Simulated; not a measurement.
# Tl4Os2H2S8, revPBE: a self-consistent calculation at fixed positions

Program: an electronic-structure code (development build), plane waves with its own PAW datasets. The cell is a known structure type with other elements put in, at an estimated volume. It was generated, and needn't be a real material.

## Input

Lengths are in Å, energies in eV and positions fractional. Keys for the starting density, mixing and convergence are left out.

```yaml
crystal:
  lattice:
    - [0.0, 7.80514202, 0.0]
    - [7.33947064, -3.90257101, 0.0]
    - [2.10083563, 0.0, -6.01081809]
  atoms:
    - { symbol: Tl, position: [0.62371, 0.49846, 0.76947] }
    - { symbol: Tl, position: [0.12525, 0.50154, 0.73053] }
    - { symbol: Tl, position: [0.37629, 0.50154, 0.23053] }
    - { symbol: Tl, position: [0.87475, 0.49846, 0.26947] }
    - { symbol: Os, position: [0.62321, 0.0, 0.75] }
    - { symbol: Os, position: [0.37679, 0.0, 0.25] }
    - { symbol: H, position: [0.12089, 0.0, 0.75] }
    - { symbol: H, position: [0.87911, 0.0, 0.25] }
    - { symbol: S, position: [0.1977, 0.1916, 0.9972] }
    - { symbol: S, position: [0.0061, 0.8084, 0.5028] }
    - { symbol: S, position: [0.8023, 0.8084, 0.0028] }
    - { symbol: S, position: [0.9939, 0.1916, 0.4972] }
    - { symbol: S, position: [0.4434, 0.2138, 0.5362] }
    - { symbol: S, position: [0.2296, 0.7862, 0.9638] }
    - { symbol: S, position: [0.5566, 0.7862, 0.4638] }
    - { symbol: S, position: [0.7704, 0.2138, 0.0362] }
kpoints:
  mp_grid: { grid: [3, 3, 3], shift: [0.0, 0.0, 0.5] }
magnetization:
  spin_polarized: false
scf:
  occupations: { method: fermi_dirac, width: 0.0193 }
  lower_state_search: "off"
hamiltonian:
  pseudopotentials: { kind: paw }
  xc: revpbe
basis:
  ecutwfc: 420
```

## Result

- Free energy: -75865.1283 eV per cell, -4741.5705 eV per atom (its zero depends on the PAW datasets)
- Energy extrapolated to zero smearing: -75865.1175 eV per cell
- Valence electrons: 134
- k-points at the start of the run: 10
- Spin: not polarised

Electrons near each atom are the smooth valence density's integral over a sphere (radii in Å: Tl 1.40, Os 1.40, H 0.66, S 1.32). The spheres may overlap, only waves up to 11 Å⁻¹ are summed, and the values aren't ionic charges.

| Atom | Electrons |
|---|---|
| Tl 1 | 11.17 |
| Tl 2 | 11.17 |
| Tl 3 | 11.17 |
| Tl 4 | 11.17 |
| Os 5 | 14.13 |
| Os 6 | 14.13 |
| H 7 | 0.39 |
| H 8 | 0.39 |
| S 9 | 5.01 |
| S 10 | 5.01 |
| S 11 | 5.01 |
| S 12 | 5.01 |
| S 13 | 5.07 |
| S 14 | 5.07 |
| S 15 | 5.07 |
| S 16 | 5.07 |

Long-wave Fourier components of the smooth valence density, as its integral over the cell times exp(-iG·r), in electrons:

| h k l | d, Å | Re | Im |
|---|---|---|---|
| 0 1 0 | 6.928 | -2.83 | 0.00 |
| 1 0 0 | 6.801 | -13.8 | 0.00 |
| 1 -1 0 | 6.801 | -13.8 | 0.00 |
| 1 0 1 | 4.916 | -14.0 | 0.00 |
| 1 -1 -1 | 4.916 | 14.0 | 0.00 |
| 1 0 -1 | 4.180 | 12.2 | 0.00 |
| 1 -1 1 | 4.180 | -12.2 | 0.00 |
| 1 1 0 | 3.975 | -14.1 | 0.00 |
| 1 -2 0 | 3.975 | -14.1 | 0.00 |
| 2 -1 0 | 3.903 | -2.31 | 0.00 |
| 1 1 1 | 3.858 | -10.7 | 0.00 |
| 1 -2 -1 | 3.858 | 10.7 | 0.00 |
| 0 2 0 | 3.464 | 32.0 | 0.00 |
| 2 0 0 | 3.400 | 0.62 | 0.00 |

This state isn't known to be the ground state.
